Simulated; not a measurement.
# F6AlPt, r2SCAN: a self-consistent calculation at fixed positions

Program: an electronic-structure code (development build), plane waves with its own PAW datasets. The cell is a known structure type with other elements put in, then strained and with its atoms displaced. It was generated, and needn't be a real material.

## Input

Lengths are in Å, energies in eV and positions fractional. Keys for the starting density, mixing and convergence are left out.

```yaml
crystal:
  lattice:
    - [4.9228, -0.037462, 0.013417]
    - [-2.493843, 4.304106, 0.00941]
    - [-2.459436, 1.464915, 4.651928]
  atoms:
    - { symbol: F, position: [0.229866, 0.087173, 0.811363] }
    - { symbol: F, position: [0.917041, 0.399372, 0.749686] }
    - { symbol: F, position: [0.59921, 0.765678, 0.767457] }
    - { symbol: F, position: [0.741213, 0.926122, 0.210459] }
    - { symbol: F, position: [0.073783, 0.663681, 0.184674] }
    - { symbol: F, position: [0.378368, 0.236631, 0.18774] }
    - { symbol: Al, position: [0.510564, 0.489839, 0.477345] }
    - { symbol: Pt, position: [0.0042, 0.014289, 0.021762] }
kpoints:
  mp_grid: { grid: [5, 5, 4], shift: [0.0, 0.5, 0.0] }
magnetization:
  spin_polarized: false
scf:
  occupations: { method: fermi_dirac }
  lower_state_search: "off"
hamiltonian:
  pseudopotentials: { kind: paw }
  xc: r2scan
basis:
  ecutwfc: 500
```

## Result

- Free energy: -17928.6881 eV per cell, -2241.0860 eV per atom (its zero depends on the PAW datasets)
- Energy extrapolated to zero smearing: -17928.6389 eV per cell
- Valence electrons: 63
- k-points at the start of the run: 51
- Spin: not polarised

Electrons near each atom are the smooth valence density's integral over a sphere (radii in Å: F 0.96, Al 1.40, Pt 1.40). The spheres may overlap, only waves up to 11 Å⁻¹ are summed, and the values aren't ionic charges.

| Atom | Electrons |
|---|---|
| F 1 | 6.91 |
| F 2 | 6.79 |
| F 3 | 6.73 |
| F 4 | 6.90 |
| F 5 | 6.97 |
| F 6 | 7.01 |
| Al 7 | 1.81 |
| Pt 8 | 19.73 |

Long-wave Fourier components of the smooth valence density, as its integral over the cell times exp(-iG·r), in electrons:

| h k l | d, Å | Re | Im |
|---|---|---|---|
| 0 0 1 | 4.653 | 22.2 | -1.24 |
| 1 -1 -1 | 4.105 | 17.3 | 0.52 |
| 0 1 0 | 4.088 | 15.9 | -0.02 |
| 1 0 0 | 4.067 | 14.0 | -0.59 |
| 0 1 1 | 3.664 | 17.1 | -4.98 |
| 1 -1 0 | 3.661 | 14.8 | -0.42 |
| 1 0 -1 | 3.610 | 14.3 | -2.18 |
| 1 -1 -2 | 2.708 | 9.09 | -1.11 |
| 1 0 1 | 2.706 | 8.53 | -3.74 |
| 0 1 -1 | 2.696 | 9.73 | 2.42 |
| 1 -2 -1 | 2.487 | -3.66 | 0.43 |
| 2 -1 -1 | 2.461 | -6.69 | -0.88 |
| 1 1 0 | 2.454 | -4.71 | -1.22 |
| 0 1 2 | 2.347 | 7.01 | -1.87 |

This state isn't known to be the ground state.
